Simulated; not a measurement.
# Rb2Se, a composed functional: a self-consistent calculation at fixed positions

Program: an electronic-structure code (development build), plane waves with its own PAW datasets. The cell is a known structure type with other elements put in, at an estimated volume. It was generated, and needn't be a real material.

## Input

Lengths are in Å, energies in eV and positions fractional. Keys for the starting density, mixing and convergence are left out.

```yaml
crystal:
  lattice:
    - [0.0, 3.877822, 3.877822]
    - [3.877822, 0.0, 3.877822]
    - [3.877822, 3.877822, 0.0]
  atoms:
    - { symbol: Rb, position: [0.25, 0.25, 0.25] }
    - { symbol: Rb, position: [0.75, 0.75, 0.75] }
    - { symbol: Se, position: [0.0, 0.0, 0.0] }
kpoints:
  mp_grid: { grid: [2, 2, 2], shift: [0, 0, 0] }
magnetization:
  spin_polarized: false
scf:
  occupations: { method: fermi_dirac }
hamiltonian:
  pseudopotentials: { kind: paw }
  xc:
    exchange: hjs_pbesol
    correlation: pbesol
    exx: { coeff: 0.203, omega: 0.239 }
basis:
  ecutwfc: 420
```

## Result

The hybrid ran on the mesh above. Its free energy and density were then corrected to a 4×4×4 mesh, by adding the change that a PBEsol run showed between the two meshes.

- Free energy: -11899.8456 eV per cell, -3966.6152 eV per atom (its zero depends on the PAW datasets)
- Valence electrons: 34
- k-points at the start of the run: 3
- Spin: not polarised

Electrons near each atom are the smooth valence density's integral over a sphere (radii in Å: Rb 1.40, Se 1.40). The spheres may overlap, only waves up to 11 Å⁻¹ are summed, and the values aren't ionic charges.

| Atom | Electrons |
|---|---|
| Rb 1 | 7.48 |
| Rb 2 | 7.48 |
| Se 3 | 15.07 |

Long-wave Fourier components of the smooth valence density, as its integral over the cell times exp(-iG·r), in electrons:

| h k l | d, Å | Re | Im |
|---|---|---|---|
| 0 0 1 | 4.478 | 13.6 | 0.00 |
| 0 1 0 | 4.478 | 13.6 | 0.00 |
| 1 0 0 | 4.478 | 13.6 | 0.00 |
| 1 1 1 | 4.478 | 13.6 | 0.00 |
| 0 1 1 | 3.878 | 1.79 | 0.00 |
| 1 0 1 | 3.878 | 1.79 | 0.00 |
| 1 1 0 | 3.878 | 1.79 | 0.00 |
| 0 1 -1 | 2.742 | 17.5 | 0.00 |
| 1 0 -1 | 2.742 | 17.5 | 0.00 |
| 1 1 2 | 2.742 | 17.5 | 0.00 |
| 1 -1 0 | 2.742 | 17.5 | 0.00 |
| 1 2 1 | 2.742 | 17.5 | 0.00 |
| 2 1 1 | 2.742 | 17.5 | 0.00 |
| 0 1 2 | 2.338 | 8.89 | 0.00 |

This state isn't known to be the ground state.
